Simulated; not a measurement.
# LuAu2In, PBE: a self-consistent calculation at fixed positions

Program: an electronic-structure code (development build), plane waves with its own PAW datasets. The cell is a known structure type with other elements put in, then strained and with its atoms displaced. It was generated, and needn't be a real material.

## Input

Lengths are in Å, energies in eV and positions fractional. Keys for the starting density, mixing and convergence are left out.

```yaml
crystal:
  lattice:
    - [-0.000228, 3.492029, 3.493182]
    - [3.492843, -0.000932, 3.493886]
    - [3.492002, 3.491892, -9.1e-05]
  atoms:
    - { symbol: Lu, position: [0.016771, 0.026242, 0.983338] }
    - { symbol: Au, position: [0.256033, 0.261559, 0.253323] }
    - { symbol: Au, position: [0.756527, 0.737563, 0.751044] }
    - { symbol: In, position: [0.495502, 0.486925, 0.498766] }
kpoints:
  mp_grid: { grid: [5, 5, 5], shift: [0.0, 0.0, 0.0] }
magnetization:
  spin_polarized: false
scf:
  occupations: { method: fermi_dirac }
  lower_state_search: "off"
hamiltonian:
  pseudopotentials: { kind: paw }
  xc: pbe
basis:
  ecutwfc: 420
```

## Result

- Free energy: -46631.4257 eV per cell, -11657.8564 eV per atom (its zero depends on the PAW datasets)
- Energy extrapolated to zero smearing: -46631.3935 eV per cell
- Valence electrons: 76
- k-points at the start of the run: 63
- Spin: not polarised

Electrons near each atom are the smooth valence density's integral over a sphere (radii in Å: Lu 1.40, Au 1.40, In 1.40). The spheres may overlap, only waves up to 11 Å⁻¹ are summed, and the values aren't ionic charges.

| Atom | Electrons |
|---|---|
| Lu 1 | 22.84 |
| Au 2 | 17.85 |
| Au 3 | 17.86 |
| In 4 | 11.44 |

Long-wave Fourier components of the smooth valence density, as its integral over the cell times exp(-iG·r), in electrons:

| h k l | d, Å | Re | Im |
|---|---|---|---|
| 0 1 0 | 4.034 | 8.02 | -4.04 |
| 1 0 0 | 4.033 | 10.4 | -2.35 |
| 0 0 1 | 4.033 | 10.1 | 2.01 |
| 1 1 1 | 4.033 | 12.5 | -4.49 |
| 1 1 0 | 3.494 | 0.03 | -3.09 |
| 0 1 1 | 3.493 | 0.70 | -0.07 |
| 1 0 1 | 3.492 | 0.71 | 1.71 |
| 0 1 -1 | 2.470 | 39.7 | -3.21 |
| 1 2 1 | 2.470 | 39.1 | -4.54 |
| 1 -1 0 | 2.470 | 40.2 | -0.25 |
| 1 0 -1 | 2.470 | 40.0 | -3.49 |
| 2 1 1 | 2.470 | 39.6 | -4.83 |
| 1 1 2 | 2.469 | 40.1 | -1.36 |
| 1 2 0 | 2.107 | 9.25 | -6.63 |

This state isn't known to be the ground state.
